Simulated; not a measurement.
# SmHf7O16, PBE +U: a self-consistent calculation at fixed positions

Program: an electronic-structure code (development build), plane waves with its own PAW datasets. The cell is a crystal's, with a point defect. It was generated, and needn't be a real material.

## Input

Lengths are in Å, energies in eV and positions fractional. Keys for the starting density, mixing and convergence are left out.

```yaml
crystal:
  lattice:
    - [0.0, 5.06393233, 5.06393233]
    - [5.06393233, 0.0, 5.06393233]
    - [5.06393233, 5.06393233, 0.0]
  atoms:
    - { symbol: Sm, position: [0.0, 0.0, 0.0], spin: 5.0 }
    - { symbol: Hf, position: [0.0, 0.0, 0.5] }
    - { symbol: Hf, position: [0.0, 0.5, 0.0] }
    - { symbol: Hf, position: [0.0, 0.5, 0.5] }
    - { symbol: Hf, position: [0.5, 0.0, 0.0] }
    - { symbol: Hf, position: [0.5, 0.0, 0.5] }
    - { symbol: Hf, position: [0.5, 0.5, 0.0] }
    - { symbol: Hf, position: [0.5, 0.5, 0.5] }
    - { symbol: O, position: [0.125, 0.125, 0.125] }
    - { symbol: O, position: [0.125, 0.125, 0.625] }
    - { symbol: O, position: [0.125, 0.625, 0.125] }
    - { symbol: O, position: [0.125, 0.625, 0.625] }
    - { symbol: O, position: [0.625, 0.125, 0.125] }
    - { symbol: O, position: [0.625, 0.125, 0.625] }
    - { symbol: O, position: [0.625, 0.625, 0.125] }
    - { symbol: O, position: [0.625, 0.625, 0.625] }
    - { symbol: O, position: [0.375, 0.375, 0.375] }
    - { symbol: O, position: [0.375, 0.375, 0.875] }
    - { symbol: O, position: [0.375, 0.875, 0.375] }
    - { symbol: O, position: [0.375, 0.875, 0.875] }
    - { symbol: O, position: [0.875, 0.375, 0.375] }
    - { symbol: O, position: [0.875, 0.375, 0.875] }
    - { symbol: O, position: [0.875, 0.875, 0.375] }
    - { symbol: O, position: [0.875, 0.875, 0.875] }
kpoints:
  mp_grid: { grid: [3, 3, 3], shift: [0.0, 0.0, 0.0] }
magnetization:
  spin_polarized: true
scf:
  occupations: { method: fermi_dirac }
hamiltonian:
  pseudopotentials: { kind: paw }
  xc: pbe
  hubbard:
    projectors: all-electron-ortho-atomic
    sites: [{ species: Sm, l: f, u_eff: 3.91 }]
basis:
  ecutwfc: 420
total_charge: -1
```

## Result

- Free energy: -127393.2242 eV per cell, -5308.0510 eV per atom (its zero depends on the PAW datasets)
- Energy extrapolated to zero smearing: -127393.2242 eV per cell
- Valence electrons: 295
- k-points at the start of the run: 14 (the crystal's symmetry wasn't imposed)
- Spin: collinear

Electrons near each atom are the smooth valence density's integral over a sphere (radii in Å: Sm 1.40, Hf 1.40, O 0.95). The spheres may overlap, only waves up to 11 Å⁻¹ are summed, and the values aren't ionic charges. The spin moments are the program's own, from other spheres that don't overlap.

| Atom | Electrons | Spin moment, μB |
|---|---|---|
| Sm 1 | 14.38 | 4.80 |
| Hf 2 | 24.21 | 0.00 |
| Hf 3 | 24.20 | 0.00 |
| Hf 4 | 24.20 | 0.00 |
| Hf 5 | 24.21 | 0.00 |
| Hf 6 | 24.21 | 0.00 |
| Hf 7 | 24.20 | 0.00 |
| Hf 8 | 24.21 | 0.00 |
| O 9 | 5.84 | -0.01 |
| O 10 | 5.84 | -0.01 |
| O 11 | 5.84 | -0.01 |
| O 12 | 5.84 | 0.00 |
| O 13 | 5.84 | -0.01 |
| O 14 | 5.84 | 0.00 |
| O 15 | 5.84 | 0.00 |
| O 16 | 5.84 | 0.00 |
| O 17 | 5.84 | 0.00 |
| O 18 | 5.84 | 0.00 |
| O 19 | 5.84 | 0.00 |
| O 20 | 5.84 | -0.01 |
| O 21 | 5.84 | 0.00 |
| O 22 | 5.84 | -0.01 |
| O 23 | 5.84 | -0.01 |
| O 24 | 5.84 | -0.01 |

Eigenvalues of the Hubbard occupation matrices (spin up; spin down):

- Sm 1 4f: 0.03 0.08 0.99 0.99 1.00 1.00 1.00; 0.01 0.01 0.01 0.01 0.01 0.02 0.05

Long-wave Fourier components of the smooth valence density, as its integral over the cell times exp(-iG·r), in electrons:

| h k l | d, Å | Re | Im |
|---|---|---|---|
| 0 0 1 | 5.847 | -9.52 | 0.00 |
| 0 1 0 | 5.847 | -9.52 | 0.00 |
| 1 0 0 | 5.847 | -9.52 | 0.00 |
| 1 1 1 | 5.847 | -9.52 | 0.00 |
| 0 1 1 | 5.064 | -9.48 | 0.00 |
| 1 0 1 | 5.064 | -9.48 | 0.00 |
| 1 1 0 | 5.064 | -9.48 | 0.00 |
| 0 1 -1 | 3.581 | -8.93 | 0.00 |
| 1 0 -1 | 3.581 | -8.92 | 0.00 |
| 1 1 2 | 3.581 | -8.92 | 0.00 |
| 1 2 1 | 3.581 | -8.93 | 0.00 |
| 1 -1 0 | 3.581 | -8.93 | 0.00 |
| 2 1 1 | 3.581 | -8.92 | 0.00 |
| 0 1 2 | 3.054 | -8.68 | 0.00 |

This state isn't known to be the ground state. An open f shell has many self-consistent states, and a run often ends in a higher one.
